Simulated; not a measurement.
# Ta8, a composed functional: a self-consistent calculation at fixed positions

Program: an electronic-structure code (development build), plane waves with its own PAW datasets. The cell is disordered. It was generated, and needn't be a real material.

## Input

Lengths are in Å, energies in eV and positions fractional. Keys for the starting density, mixing and convergence are left out.

```yaml
crystal:
  lattice:
    - [5.31447, 0.331106, -0.423337]
    - [0.205656, 5.389773, -0.773311]
    - [0.30351, 1.428137, 5.091865]
  atoms:
    - { symbol: Ta, position: [0.591116, 0.902791, 0.517796] }
    - { symbol: Ta, position: [0.997685, 0.58524, 0.689546] }
    - { symbol: Ta, position: [0.672659, 0.36552, 0.44209] }
    - { symbol: Ta, position: [0.461146, 0.581341, 0.87392] }
    - { symbol: Ta, position: [0.507329, 0.11464, 0.043877] }
    - { symbol: Ta, position: [0.100338, 0.043577, 0.328627] }
    - { symbol: Ta, position: [0.079379, 0.038315, 0.824728] }
    - { symbol: Ta, position: [0.842822, 0.718853, 0.13308] }
kpoints:
  mp_grid: { grid: [4, 4, 4], shift: [0.0, 0.5, 0.0] }
magnetization:
  spin_polarized: false
scf:
  occupations: { method: fermi_dirac }
  lower_state_search: "off"
hamiltonian:
  pseudopotentials: { kind: paw }
  xc:
    exchange: { pbe: { weight: 1.0, kappa: 1.001, mu: 0.2259 } }
    correlation: pbe
basis:
  ecutwfc: 420
```

## Result

- Free energy: -79563.4696 eV per cell, -9945.4337 eV per atom (its zero depends on the PAW datasets)
- Energy extrapolated to zero smearing: -79563.3356 eV per cell
- Valence electrons: 104
- k-points at the start of the run: 32
- Spin: not polarised

Electrons near each atom are the smooth valence density's integral over a sphere (radii in Å: Ta 1.40). The spheres may overlap, only waves up to 11 Å⁻¹ are summed, and the values aren't ionic charges.

| Atom | Electrons |
|---|---|
| Ta 1 | 11.71 |
| Ta 2 | 11.53 |
| Ta 3 | 11.51 |
| Ta 4 | 11.55 |
| Ta 5 | 11.63 |
| Ta 6 | 11.51 |
| Ta 7 | 11.55 |
| Ta 8 | 11.80 |

Long-wave Fourier components of the smooth valence density, as its integral over the cell times exp(-iG·r), in electrons:

| h k l | d, Å | Re | Im |
|---|---|---|---|
| 0 1 0 | 5.367 | 9.50 | 6.67 |
| 1 0 0 | 5.308 | -0.42 | 10.5 |
| 0 0 1 | 5.250 | 0.15 | 3.95 |
| 0 1 1 | 4.032 | -4.71 | -7.05 |
| 1 1 0 | 4.004 | -1.97 | -3.74 |
| 1 0 -1 | 3.765 | -10.9 | -9.30 |
| 1 0 1 | 3.701 | 4.81 | -5.14 |
| 1 -1 0 | 3.580 | 7.85 | -14.2 |
| 0 1 -1 | 3.525 | 5.67 | 11.5 |
| 1 1 1 | 3.325 | -1.19 | 9.70 |
| 1 -1 -1 | 3.107 | 16.9 | 0.35 |
| 1 1 -1 | 3.058 | -1.50 | 2.96 |
| 1 -1 1 | 2.828 | 0.41 | -5.33 |
| 0 2 0 | 2.684 | 12.3 | -12.2 |

This state isn't known to be the ground state.
